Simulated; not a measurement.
# Zr2I6, PBE: a self-consistent calculation at fixed positions

Program: an electronic-structure code (development build), plane waves with its own PAW datasets. The cell matches entry 5910008 of the Crystallography Open Database, at 0.966 times its volume per atom.

## Input

Lengths are in Å, energies in eV and positions fractional. Keys for the starting density, mixing and convergence are left out.

```yaml
crystal:
  lattice:
    - [7.16776365, 0.0, 0.0]
    - [-3.58388182, 6.20746128, 0.0]
    - [0.0, 0.0, 6.56468284]
  atoms:
    - { symbol: Zr, position: [0.0, 0.0, 0.0] }
    - { symbol: Zr, position: [0.0, 0.0, 0.5] }
    - { symbol: I, position: [0.325, 0.0, 0.25] }
    - { symbol: I, position: [0.325, 0.325, 0.75] }
    - { symbol: I, position: [0.0, 0.325, 0.25] }
    - { symbol: I, position: [0.675, 0.0, 0.75] }
    - { symbol: I, position: [0.675, 0.675, 0.25] }
    - { symbol: I, position: [0.0, 0.675, 0.75] }
kpoints:
  mp_grid: { grid: [3, 3, 3], shift: [0.0, 0.0, 0.0] }
magnetization:
  spin_polarized: false
scf:
  occupations: { method: gaussian, width: 0.0418 }
  lower_state_search: "off"
hamiltonian:
  pseudopotentials: { kind: paw }
  xc: pbe
basis:
  ecutwfc: 420
```

## Result

- Free energy: -53452.5908 eV per cell, -6681.5739 eV per atom (its zero depends on the PAW datasets)
- Energy extrapolated to zero smearing: -53452.5908 eV per cell
- Valence electrons: 126
- k-points at the start of the run: 6
- Spin: not polarised

Electrons near each atom are the smooth valence density's integral over a sphere (radii in Å: Zr 1.40, I 1.40). The spheres may overlap, only waves up to 11 Å⁻¹ are summed, and the values aren't ionic charges.

| Atom | Electrons |
|---|---|
| Zr 1 | 10.05 |
| Zr 2 | 10.05 |
| I 3 | 15.17 |
| I 4 | 15.17 |
| I 5 | 15.17 |
| I 6 | 15.17 |
| I 7 | 15.17 |
| I 8 | 15.17 |

Long-wave Fourier components of the smooth valence density, as its integral over the cell times exp(-iG·r), in electrons:

| h k l | d, Å | Re | Im |
|---|---|---|---|
| 0 1 0 | 6.207 | 22.4 | 0.00 |
| 1 0 0 | 6.207 | 22.4 | 0.00 |
| 1 -1 0 | 6.207 | 22.4 | 0.00 |
| 1 -2 0 | 3.584 | -20.4 | 0.00 |
| 1 1 0 | 3.584 | -20.4 | 0.00 |
| 2 -1 0 | 3.584 | -20.4 | 0.00 |
| 0 0 2 | 3.282 | -52.7 | 0.00 |
| 1 -2 1 | 3.146 | -54.5 | 0.00 |
| 1 -2 -1 | 3.146 | 54.5 | 0.00 |
| 1 1 1 | 3.146 | -54.5 | 0.00 |
| 1 1 -1 | 3.146 | 54.5 | 0.00 |
| 2 -1 1 | 3.146 | 54.5 | 0.00 |
| 2 -1 -1 | 3.146 | -54.5 | 0.00 |
| 0 2 0 | 3.104 | 8.50 | 0.00 |

This state isn't known to be the ground state.
